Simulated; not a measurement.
# OsZnBa2O6, r2SCAN +U with spin-orbit coupling: a self-consistent calculation at fixed positions

Program: an electronic-structure code (development build), plane waves with its own PAW datasets. The cell is a known structure type with other elements put in, at an estimated volume. It was generated, and needn't be a real material.

## Input

Lengths are in Å, energies in eV and positions fractional. Keys for the starting density, mixing and convergence are left out.

```yaml
crystal:
  lattice:
    - [0.0, 4.02518343, 4.02518343]
    - [4.02518343, 0.0, 4.02518343]
    - [4.02518343, 4.02518343, 0.0]
  atoms:
    - { symbol: Os, position: [0.0, 0.0, 0.0] }
    - { symbol: Zn, position: [0.5, 0.5, 0.5] }
    - { symbol: Ba, position: [0.25, 0.25, 0.25] }
    - { symbol: Ba, position: [0.75, 0.75, 0.75] }
    - { symbol: O, position: [0.763342036, 0.236657964, 0.236657964] }
    - { symbol: O, position: [0.236657964, 0.763342036, 0.763342036] }
    - { symbol: O, position: [0.236657964, 0.763342036, 0.236657964] }
    - { symbol: O, position: [0.763342036, 0.236657964, 0.763342036] }
    - { symbol: O, position: [0.236657964, 0.236657964, 0.763342036] }
    - { symbol: O, position: [0.763342036, 0.763342036, 0.236657964] }
kpoints:
  mp_grid: { grid: [4, 4, 4], shift: [0.0, 0.0, 0.0] }
magnetization:
  noncollinear: true
  spin_orbit: true
scf:
  occupations: { method: fermi_dirac, width: 0.0218 }
hamiltonian:
  pseudopotentials: { kind: paw_fr }
  xc: r2scan
  hubbard:
    projectors: all-electron-ortho-atomic
    sites: [{ species: Os, l: d, u_eff: 1.43 }]
    double_counting: amf
basis:
  ecutwfc: 500
```

## Result

- Free energy: -30015.6141 eV per cell, -3001.5614 eV per atom (its zero depends on the PAW datasets)
- Energy extrapolated to zero smearing: -30015.6110 eV per cell
- Valence electrons: 84
- k-points at the start of the run: 8
- Spin: spinor wavefunctions, with every site's spin moment under 0.01 μB

Electrons near each atom are the smooth valence density's integral over a sphere (radii in Å: Os 1.40, Zn 1.40, Ba 1.40, O 0.95). The spheres may overlap, only waves up to 11 Å⁻¹ are summed, and the values aren't ionic charges.

| Atom | Electrons |
|---|---|
| Os 1 | 15.95 |
| Zn 2 | 11.39 |
| Ba 3 | 7.38 |
| Ba 4 | 7.38 |
| O 5 | 5.77 |
| O 6 | 5.77 |
| O 7 | 5.77 |
| O 8 | 5.77 |
| O 9 | 5.77 |
| O 10 | 5.77 |

Eigenvalues of the Hubbard occupation matrices (spin and orbital together):

- Os 1 5d: 0.45 0.45 0.45 0.45 0.45 0.45 0.75 0.75 0.75 0.75

Long-wave Fourier components of the smooth valence density, as its integral over the cell times exp(-iG·r), in electrons:

| h k l | d, Å | Re | Im |
|---|---|---|---|
| 0 0 1 | 4.648 | 4.77 | 0.00 |
| 0 1 0 | 4.648 | 4.77 | 0.00 |
| 1 0 0 | 4.648 | 4.77 | 0.00 |
| 1 1 1 | 4.648 | 4.77 | 0.00 |
| 0 1 1 | 4.025 | 20.6 | 0.00 |
| 1 0 1 | 4.025 | 20.6 | 0.00 |
| 1 1 0 | 4.025 | 20.6 | 0.00 |
| 0 1 -1 | 2.846 | 14.2 | 0.00 |
| 1 0 -1 | 2.846 | 14.2 | 0.00 |
| 1 1 2 | 2.846 | 14.2 | 0.00 |
| 1 -1 0 | 2.846 | 14.2 | 0.00 |
| 1 2 1 | 2.846 | 14.2 | 0.00 |
| 2 1 1 | 2.846 | 14.2 | 0.00 |
| 0 1 2 | 2.427 | -1.16 | 0.00 |

A later search on this cell and these settings reached a state 27 meV per atom lower, so the state above isn't the ground state.
